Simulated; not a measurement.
# Ir4ZrMn, a composed functional +U: a self-consistent calculation at fixed positions

Program: an electronic-structure code (development build), plane waves with its own PAW datasets. The cell is a known structure type with other elements put in, at an estimated volume. It was generated, and needn't be a real material.

## Input

Lengths are in Å, energies in eV and positions fractional. Keys for the starting density, mixing and convergence are left out.

```yaml
crystal:
  lattice:
    - [0.0, 3.623181, 3.623181]
    - [3.623181, 0.0, 3.623181]
    - [3.623181, 3.623181, 0.0]
  atoms:
    - { symbol: Ir, position: [0.625, 0.625, 0.625] }
    - { symbol: Ir, position: [0.125, 0.625, 0.625] }
    - { symbol: Ir, position: [0.625, 0.625, 0.125] }
    - { symbol: Ir, position: [0.625, 0.125, 0.625] }
    - { symbol: Zr, position: [0.0, 0.0, 0.0] }
    - { symbol: Mn, position: [0.25, 0.25, 0.25] }
kpoints:
  mp_grid: { grid: [4, 4, 4], shift: [0.0, 0.0, 0.0] }
magnetization:
  spin_polarized: false
scf:
  occupations: { method: fermi_dirac }
  lower_state_search: "off"
hamiltonian:
  pseudopotentials: { kind: paw }
  xc: { exchange: r2scan, correlation: pbe }
  hubbard:
    projectors: all-electron-ortho-atomic
    sites: [{ species: Mn, l: d, u_eff: 6.26 }]
basis:
  ecutwfc: 500
```

## Result

- Free energy: -55876.6049 eV per cell, -9312.7675 eV per atom (its zero depends on the PAW datasets)
- Energy extrapolated to zero smearing: -55876.4227 eV per cell
- Valence electrons: 95
- k-points at the start of the run: 8
- Spin: not polarised

Electrons near each atom are the smooth valence density's integral over a sphere (radii in Å: Ir 1.40, Zr 1.40, Mn 1.40). The spheres may overlap, only waves up to 11 Å⁻¹ are summed, and the values aren't ionic charges.

| Atom | Electrons |
|---|---|
| Ir 1 | 16.36 |
| Ir 2 | 16.36 |
| Ir 3 | 16.36 |
| Ir 4 | 16.36 |
| Zr 5 | 9.94 |
| Mn 6 | 14.18 |

Eigenvalues of the Hubbard occupation matrices (for one spin):

- Mn 6 3d: 0.57 0.57 0.57 0.62 0.62

Long-wave Fourier components of the smooth valence density, as its integral over the cell times exp(-iG·r), in electrons:

| h k l | d, Å | Re | Im |
|---|---|---|---|
| 0 0 1 | 4.184 | -10.0 | 5.77 |
| 0 1 0 | 4.184 | -10.0 | 5.77 |
| 1 0 0 | 4.184 | -10.0 | 5.77 |
| 1 1 1 | 4.184 | -10.0 | -5.77 |
| 0 1 1 | 3.623 | -4.41 | 0.00 |
| 1 0 1 | 3.623 | -4.41 | 0.00 |
| 1 1 0 | 3.623 | -4.41 | 0.00 |
| 0 1 -1 | 2.562 | 13.9 | 0.00 |
| 1 0 -1 | 2.562 | 13.9 | 0.00 |
| 1 1 2 | 2.562 | 13.9 | 0.00 |
| 1 2 1 | 2.562 | 13.9 | 0.00 |
| 1 -1 0 | 2.562 | 13.9 | 0.00 |
| 2 1 1 | 2.562 | 13.9 | 0.00 |
| 0 1 2 | 2.185 | 13.1 | 17.6 |

A later search on this cell and these settings reached a state 833 meV per atom lower, so the state above isn't the ground state.
